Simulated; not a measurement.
# F4Ge, PBEsol: a self-consistent calculation at fixed positions

Program: an electronic-structure code (development build), plane waves with its own PAW datasets. The cell is strained, with displaced atoms. It was generated, and needn't be a real material.

## Input

Lengths are in Å, energies in eV and positions fractional. Keys for the starting density, mixing and convergence are left out.

```yaml
crystal:
  lattice:
    - [-2.780164, 2.783362, 2.765321]
    - [2.745765, -2.781682, 2.729242]
    - [2.79691, 2.798429, -2.76364]
  atoms:
    - { symbol: F, position: [0.334524, 0.332563, 0.345893] }
    - { symbol: F, position: [0.652556, 0.007674, 0.000794] }
    - { symbol: F, position: [0.995008, 0.002534, 0.643855] }
    - { symbol: F, position: [0.017209, 0.631655, 0.980758] }
    - { symbol: Ge, position: [0.024146, 0.014484, 0.016815] }
kpoints:
  mp_grid: { grid: [5, 5, 5], shift: [0.5, 0.0, 0.5] }
magnetization:
  spin_polarized: false
scf:
  occupations: { method: fermi_dirac }
  lower_state_search: "off"
hamiltonian:
  pseudopotentials: { kind: paw }
  xc: pbesol
basis:
  ecutwfc: 420
```

## Result

- Free energy: -7455.1345 eV per cell, -1491.0269 eV per atom (its zero depends on the PAW datasets)
- Energy extrapolated to zero smearing: -7455.1345 eV per cell
- Valence electrons: 42
- k-points at the start of the run: 63
- Spin: not polarised

Electrons near each atom are the smooth valence density's integral over a sphere (radii in Å: F 0.96, Ge 1.40). The spheres may overlap, only waves up to 11 Å⁻¹ are summed, and the values aren't ionic charges.

| Atom | Electrons |
|---|---|
| F 1 | 6.89 |
| F 2 | 6.70 |
| F 3 | 6.71 |
| F 4 | 6.69 |
| Ge 5 | 15.87 |

Long-wave Fourier components of the smooth valence density, as its integral over the cell times exp(-iG·r), in electrons:

| h k l | d, Å | Re | Im |
|---|---|---|---|
| 0 0 1 | 3.945 | 15.5 | -0.60 |
| 1 0 -1 | 3.926 | 15.4 | -1.37 |
| 1 -1 0 | 3.921 | 14.3 | 0.38 |
| 1 0 0 | 3.917 | 16.0 | -2.28 |
| 0 1 -1 | 3.914 | 15.3 | 0.62 |
| 0 1 0 | 3.878 | 15.5 | -2.11 |
| 1 -1 1 | 2.791 | -4.08 | -1.56 |
| 1 -1 -1 | 2.771 | -4.32 | 1.65 |
| 1 1 -1 | 2.747 | -1.67 | -1.16 |
| 0 1 -2 | 2.279 | 6.48 | 12.8 |
| 1 0 -2 | 2.276 | 5.64 | 10.6 |
| 2 -1 0 | 2.271 | 5.01 | -12.2 |
| 1 0 1 | 2.270 | 4.90 | 9.30 |
| 2 -1 -1 | 2.267 | 4.76 | -10.8 |

This state isn't known to be the ground state.
